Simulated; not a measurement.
# Sn3F7P, revPBE: a self-consistent calculation at fixed positions

Program: an electronic-structure code (development build), plane waves with its own PAW datasets. The cell is a known structure type with other elements put in, then strained and with its atoms displaced. It was generated, and needn't be a real material.

## Input

Lengths are in Å, energies in eV and positions fractional. Keys for the starting density, mixing and convergence are left out.

```yaml
crystal:
  lattice:
    - [6.196855, 3.621268, 1.622127]
    - [-6.253531, 3.686389, 1.694559]
    - [0.028058, -7.294419, 1.629305]
  atoms:
    - { symbol: Sn, position: [0.654969, 0.652842, 0.304936] }
    - { symbol: Sn, position: [0.266229, 0.605301, 0.616485] }
    - { symbol: Sn, position: [0.610985, 0.254789, 0.608554] }
    - { symbol: F, position: [0.169981, 0.204904, 0.998239] }
    - { symbol: F, position: [0.971076, 0.185629, 0.202814] }
    - { symbol: F, position: [0.174249, 0.973055, 0.165909] }
    - { symbol: F, position: [0.335822, 0.44852, 0.796737] }
    - { symbol: F, position: [0.811237, 0.339252, 0.473457] }
    - { symbol: F, position: [0.468086, 0.79306, 0.343901] }
    - { symbol: F, position: [0.652788, 0.638855, 0.635426] }
    - { symbol: P, position: [0.029691, 0.027339, 0.011472] }
kpoints:
  mp_grid: { grid: [4, 4, 4], shift: [0.5, 0.0, 0.0] }
magnetization:
  spin_polarized: false
scf:
  occupations: { method: fermi_dirac }
  lower_state_search: "off"
hamiltonian:
  pseudopotentials: { kind: paw }
  xc: revpbe
basis:
  ecutwfc: 420
```

## Result

- Free energy: -24510.5402 eV per cell, -2228.2309 eV per atom (its zero depends on the PAW datasets)
- Energy extrapolated to zero smearing: -24510.4489 eV per cell
- Valence electrons: 96
- k-points at the start of the run: 32
- Spin: not polarised

Electrons near each atom are the smooth valence density's integral over a sphere (radii in Å: Sn 1.40, F 0.96, P 1.39). The spheres may overlap, only waves up to 11 Å⁻¹ are summed, and the values aren't ionic charges.

| Atom | Electrons |
|---|---|
| Sn 1 | 12.08 |
| Sn 2 | 12.09 |
| Sn 3 | 12.03 |
| F 4 | 7.00 |
| F 5 | 6.79 |
| F 6 | 6.89 |
| F 7 | 6.66 |
| F 8 | 6.68 |
| F 9 | 6.69 |
| F 10 | 6.72 |
| P 11 | 9.28 |

Long-wave Fourier components of the smooth valence density, as its integral over the cell times exp(-iG·r), in electrons:

| h k l | d, Å | Re | Im |
|---|---|---|---|
| 0 1 -1 | 6.325 | 12.9 | 8.86 |
| 1 0 -1 | 6.268 | 13.1 | -9.55 |
| 1 -1 0 | 6.225 | 13.7 | 10.6 |
| 0 1 0 | 4.523 | -13.2 | -2.87 |
| 0 0 1 | 4.498 | -17.6 | -3.02 |
| 1 0 0 | 4.482 | -10.9 | -0.86 |
| 1 1 -1 | 3.679 | 23.2 | -7.32 |
| 1 -1 -1 | 3.657 | 18.0 | 6.05 |
| 1 1 -2 | 3.649 | -9.73 | 20.8 |
| 1 -1 1 | 3.635 | 19.6 | -6.90 |
| 1 -2 1 | 3.623 | -9.36 | 24.3 |
| 2 -1 -1 | 3.591 | -8.51 | -24.0 |
| 0 2 -1 | 3.189 | 12.3 | -3.12 |
| 1 -2 0 | 3.169 | 7.05 | -17.5 |

This state isn't known to be the ground state.
